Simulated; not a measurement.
# B6Si4, a composed functional: a self-consistent calculation at fixed positions

Program: an electronic-structure code (development build), plane waves with its own PAW datasets. The cell is a known structure type with other elements put in, at an estimated volume. It was generated, and needn't be a real material.

## Input

Lengths are in Å, energies in eV and positions fractional. Keys for the starting density, mixing and convergence are left out.

```yaml
crystal:
  lattice:
    - [5.78262, 0.0, 0.0]
    - [0.0, 5.78262, 0.0]
    - [0.0, 0.0, 3.053223]
  atoms:
    - { symbol: B, position: [0.0, 0.0, 0.0] }
    - { symbol: B, position: [0.5, 0.5, 0.0] }
    - { symbol: Si, position: [0.3827, 0.8827, 0.0] }
    - { symbol: Si, position: [0.1173, 0.3827, 0.0] }
    - { symbol: Si, position: [0.6173, 0.1173, 0.0] }
    - { symbol: Si, position: [0.8827, 0.6173, 0.0] }
    - { symbol: B, position: [0.1768, 0.6768, 0.5] }
    - { symbol: B, position: [0.3232, 0.1768, 0.5] }
    - { symbol: B, position: [0.8232, 0.3232, 0.5] }
    - { symbol: B, position: [0.6768, 0.8232, 0.5] }
kpoints:
  mp_grid: { grid: [2, 2, 4], shift: [0, 0, 0] }
magnetization:
  spin_polarized: false
scf:
  occupations: { method: gaussian, width: 0.0151 }
hamiltonian:
  pseudopotentials: { kind: paw }
  xc: { preset: r2scan0, exx: 0.376 }
basis:
  ecutwfc: 500
```

## Result

The hybrid ran on the mesh above. Its free energy and density were then corrected to a 3×3×6 mesh, by adding the change that an r2SCAN run showed between the two meshes.

- Free energy: -3475.2856 eV per cell, -347.5286 eV per atom (its zero depends on the PAW datasets)
- Valence electrons: 34
- k-points at the start of the run: 9
- Spin: not polarised

Electrons near each atom are the smooth valence density's integral over a sphere (radii in Å: B 1.15, Si 1.40). The spheres may overlap, only waves up to 11 Å⁻¹ are summed, and the values aren't ionic charges.

| Atom | Electrons |
|---|---|
| B 1 | 2.42 |
| B 2 | 2.42 |
| Si 3 | 4.20 |
| Si 4 | 4.20 |
| Si 5 | 4.20 |
| Si 6 | 4.20 |
| B 7 | 2.64 |
| B 8 | 2.64 |
| B 9 | 2.64 |
| B 10 | 2.64 |

Long-wave Fourier components of the smooth valence density, as its integral over the cell times exp(-iG·r), in electrons:

| h k l | d, Å | Re | Im |
|---|---|---|---|
| 1 1 0 | 4.089 | -2.22 | 0.00 |
| 1 -1 0 | 4.089 | -2.22 | 0.00 |
| 0 0 1 | 3.053 | 1.76 | 0.00 |
| 0 2 0 | 2.891 | -0.07 | 0.00 |
| 2 0 0 | 2.891 | -0.07 | 0.00 |
| 1 2 0 | 2.586 | -1.27 | 0.00 |
| 1 -2 0 | 2.586 | 1.27 | 0.00 |
| 2 1 0 | 2.586 | 1.27 | 0.00 |
| 2 -1 0 | 2.586 | -1.27 | 0.00 |
| 1 1 1 | 2.446 | 1.20 | 0.00 |
| 1 1 -1 | 2.446 | 1.20 | 0.00 |
| 1 -1 1 | 2.446 | 1.20 | 0.00 |
| 1 -1 -1 | 2.446 | 1.20 | 0.00 |
| 0 2 1 | 2.099 | 2.37 | 0.00 |

This state isn't known to be the ground state.
